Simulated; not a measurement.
# Pd3Cd3Ce3, a composed functional: a self-consistent calculation at fixed positions

Program: an electronic-structure code (development build), plane waves with its own PAW datasets. The cell is a known structure type with other elements put in, at an estimated volume. It was generated, and needn't be a real material.

## Input

Lengths are in Å, energies in eV and positions fractional. Keys for the starting density, mixing and convergence are left out.

```yaml
crystal:
  lattice:
    - [7.671068, 0.0, 0.0]
    - [-3.835534, 6.64334, 0.0]
    - [0.0, 0.0, 4.017339]
  atoms:
    - { symbol: Pd, position: [0.0, 0.0, 0.0] }
    - { symbol: Cd, position: [0.7487, 0.0, 0.5] }
    - { symbol: Cd, position: [0.2513, 0.2513, 0.5] }
    - { symbol: Cd, position: [0.0, 0.7487, 0.5] }
    - { symbol: Pd, position: [0.3333, 0.6667, 0.5] }
    - { symbol: Pd, position: [0.6667, 0.3333, 0.5] }
    - { symbol: Ce, position: [0.40834, 0.0, 0.0] }
    - { symbol: Ce, position: [0.59166, 0.59166, 0.0] }
    - { symbol: Ce, position: [0.0, 0.40834, 0.0] }
kpoints:
  mp_grid: { grid: [3, 3, 5], shift: [0.0, 0.0, 0.0] }
magnetization:
  spin_polarized: false
scf:
  occupations: { method: gaussian, width: 0.1744 }
  lower_state_search: standard
hamiltonian:
  pseudopotentials: { kind: paw }
  xc: { exchange: r2scan, correlation: pbe }
basis:
  ecutwfc: 500
```

## Result

- Free energy: -65530.9748 eV per cell, -7281.2194 eV per atom (its zero depends on the PAW datasets)
- Energy extrapolated to zero smearing: -65530.8542 eV per cell
- Valence electrons: 150
- k-points at the start of the run: 12
- Spin: not polarised

Electrons near each atom are the smooth valence density's integral over a sphere (radii in Å: Pd 1.40, Cd 1.40, Ce 1.40). The spheres may overlap, only waves up to 11 Å⁻¹ are summed, and the values aren't ionic charges.

| Atom | Electrons |
|---|---|
| Pd 1 | 17.38 |
| Cd 2 | 18.87 |
| Cd 3 | 18.87 |
| Cd 4 | 18.87 |
| Pd 5 | 17.37 |
| Pd 6 | 17.37 |
| Ce 7 | 9.27 |
| Ce 8 | 9.27 |
| Ce 9 | 9.27 |

Long-wave Fourier components of the smooth valence density, as its integral over the cell times exp(-iG·r), in electrons:

| h k l | d, Å | Re | Im |
|---|---|---|---|
| 0 1 0 | 6.643 | 11.5 | 0.00 |
| 1 0 0 | 6.643 | 11.5 | 0.00 |
| 1 -1 0 | 6.643 | 11.5 | 0.00 |
| 0 0 1 | 4.017 | -41.4 | 0.00 |
| 1 1 0 | 3.836 | 17.3 | 18.5 |
| 1 -2 0 | 3.836 | 17.3 | 18.5 |
| 2 -1 0 | 3.836 | 17.3 | -18.5 |
| 0 1 1 | 3.438 | 7.69 | 0.00 |
| 0 1 -1 | 3.438 | 7.69 | 0.00 |
| 1 0 1 | 3.438 | 7.69 | 0.00 |
| 1 0 -1 | 3.438 | 7.69 | 0.00 |
| 1 -1 1 | 3.438 | 7.70 | 0.00 |
| 1 -1 -1 | 3.438 | 7.70 | 0.00 |
| 0 2 0 | 3.322 | -4.77 | 0.00 |

This state isn't known to be the ground state.
